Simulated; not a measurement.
# O6Ba2Co2, a composed functional: a self-consistent calculation at fixed positions

Program: an electronic-structure code (development build), plane waves with its own PAW datasets. The cell is a slab in vacuum. It was generated, and needn't be a real material.

## Input

Lengths are in Å, energies in eV and positions fractional. Keys for the starting density, mixing and convergence are left out.

```yaml
crystal:
  lattice:
    - [4.626026, 0.0, 0.0]
    - [0.64376, -5.327764, 0.0]
    - [0.0, 0.0, 21.22334161]
  atoms:
    - { symbol: O, position: [0.24551, 0.179005, 0.51886278] }
    - { symbol: O, position: [0.757713, 0.172213, 0.59949757] }
    - { symbol: O, position: [0.241834, 0.903855, 0.40050244] }
    - { symbol: O, position: [0.751803, 0.664066, 0.59523152] }
    - { symbol: O, position: [0.245155, 0.693537, 0.51122295] }
    - { symbol: O, position: [0.75728, 0.430963, 0.46962814] }
    - { symbol: Ba, position: [0.247004, 0.384453, 0.40456409] }
    - { symbol: Ba, position: [0.75927, 0.908234, 0.47104193] }
    - { symbol: Co, position: [0.95947, 0.430802, 0.55062166], spin: 3.0 }
    - { symbol: Co, position: [0.493924, 0.410825, 0.55696962], spin: 3.0 }
kpoints:
  mp_grid: { grid: [4, 4, 1], shift: [0.5, 0.5, 0.0] }
magnetization:
  spin_polarized: true
scf:
  occupations: { method: fermi_dirac }
hamiltonian:
  pseudopotentials: { kind: paw }
  xc: { exchange: r2scan, correlation: pbe }
efield:
  axis: 3
  dipole_correction: true
basis:
  ecutwfc: 500
```

## Result

- Free energy: -25597.8463 eV per cell, -2559.7846 eV per atom (its zero depends on the PAW datasets)
- Energy extrapolated to zero smearing: -25597.8106 eV per cell
- Valence electrons: 90
- k-points at the start of the run: 8
- Spin: collinear
- Total spin moment of the cell: about 0.0 μB

Electrons near each atom are the smooth valence density's integral over a sphere (radii in Å: O 0.95, Ba 1.40, Co 1.39). The spheres may overlap, only waves up to 11 Å⁻¹ are summed, and the values aren't ionic charges. The spin moments are the program's own, from other spheres that don't overlap.

| Atom | Electrons | Spin moment, μB |
|---|---|---|
| O 1 | 5.63 | 0.10 |
| O 2 | 5.47 | -0.26 |
| O 3 | 5.52 | -0.48 |
| O 4 | 5.53 | 0.43 |
| O 5 | 5.54 | -0.18 |
| O 6 | 5.70 | 0.06 |
| Ba 7 | 7.40 | 0.00 |
| Ba 8 | 7.43 | 0.00 |
| Co 9 | 17.55 | 2.02 |
| Co 10 | 17.00 | -1.82 |

Long-wave Fourier components of the smooth valence density, as its integral over the cell times exp(-iG·r), in electrons:

| h k l | d, Å | Re | Im |
|---|---|---|---|
| 0 0 1 | 21.223 | -81.8 | 7.40 |
| 0 0 2 | 10.612 | 60.3 | -14.4 |
| 0 0 3 | 7.074 | -32.9 | 20.3 |
| 0 1 0 | 5.328 | -25.6 | -14.0 |
| 0 0 4 | 5.306 | 7.97 | -23.8 |
| 0 1 1 | 5.167 | 29.0 | 4.25 |
| 0 1 -1 | 5.167 | 19.3 | 21.5 |
| 0 1 2 | 4.761 | -28.9 | 6.02 |
| 0 1 -2 | 4.761 | -10.9 | -25.8 |
| 1 0 0 | 4.593 | 1.16 | 2.88 |
| 1 0 1 | 4.489 | -11.8 | -3.51 |
| 1 0 -1 | 4.489 | 9.37 | -1.92 |
| 0 1 3 | 4.256 | 25.4 | -15.0 |
| 0 1 -3 | 4.256 | 1.82 | 26.6 |

This state isn't known to be the ground state.
